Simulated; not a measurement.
# Sc2Cl6, r2SCAN: a self-consistent calculation at fixed positions

Program: an electronic-structure code (development build), plane waves with its own PAW datasets. The cell is strained, with displaced atoms. It was generated, and needn't be a real material.

## Input

Lengths are in Å, energies in eV and positions fractional. Keys for the starting density, mixing and convergence are left out.

```yaml
crystal:
  lattice:
    - [6.129984, -0.30796, 0.063677]
    - [-3.331694, 5.692139, 0.146895]
    - [0.23701, -3.500201, 5.757255]
  atoms:
    - { symbol: Sc, position: [0.347113, 0.683891, 0.006283] }
    - { symbol: Sc, position: [0.642774, 0.328796, 0.977191] }
    - { symbol: Cl, position: [0.701097, 0.12145, 0.234149] }
    - { symbol: Cl, position: [0.058545, 0.7949, 0.230786] }
    - { symbol: Cl, position: [0.390672, 0.47075, 0.216102] }
    - { symbol: Cl, position: [0.261819, 0.832093, 0.750599] }
    - { symbol: Cl, position: [0.897532, 0.208482, 0.755465] }
    - { symbol: Cl, position: [0.55665, 0.523263, 0.786607] }
kpoints:
  mp_grid: { grid: [4, 4, 3], shift: [0.0, 0.0, 0.0] }
magnetization:
  spin_polarized: false
scf:
  occupations: { method: fermi_dirac }
  lower_state_search: "off"
hamiltonian:
  pseudopotentials: { kind: paw }
  xc: r2scan
basis:
  ecutwfc: 500
```

## Result

- Free energy: -10800.8309 eV per cell, -1350.1039 eV per atom (its zero depends on the PAW datasets)
- Energy extrapolated to zero smearing: -10800.8309 eV per cell
- Valence electrons: 64
- k-points at the start of the run: 26
- Spin: not polarised

Electrons near each atom are the smooth valence density's integral over a sphere (radii in Å: Sc 1.40, Cl 1.28). The spheres may overlap, only waves up to 11 Å⁻¹ are summed, and the values aren't ionic charges.

| Atom | Electrons |
|---|---|
| Sc 1 | 9.91 |
| Sc 2 | 9.66 |
| Cl 3 | 6.30 |
| Cl 4 | 6.28 |
| Cl 5 | 6.29 |
| Cl 6 | 6.27 |
| Cl 7 | 6.31 |
| Cl 8 | 6.38 |

Long-wave Fourier components of the smooth valence density, as the integral over the cell of the density times exp(-iG·r), in electrons:

| h k l | d, Å | Re | Im |
|---|---|---|---|
| 0 0 1 | 5.866 | 22.0 | 0.93 |
| 1 -1 0 | 5.336 | -10.1 | 0.93 |
| 0 1 -1 | 5.160 | -10.9 | 2.26 |
| 1 0 0 | 4.995 | -12.0 | -0.86 |
| 0 1 0 | 4.815 | -8.42 | 1.12 |
| 1 -1 1 | 4.691 | -6.32 | -1.89 |
| 1 0 -1 | 4.334 | -9.78 | 0.47 |
| 1 -1 -1 | 3.473 | -4.73 | 0.94 |
| 1 0 1 | 3.429 | -10.2 | -0.95 |
| 0 1 -2 | 3.331 | -7.90 | 1.58 |
| 1 -2 1 | 3.295 | 5.44 | 2.13 |
| 0 1 1 | 3.059 | -5.42 | -0.87 |
| 2 -1 0 | 3.053 | 1.32 | -1.77 |
| 1 1 -1 | 3.018 | -0.23 | -2.92 |

This state isn't known to be the ground state.
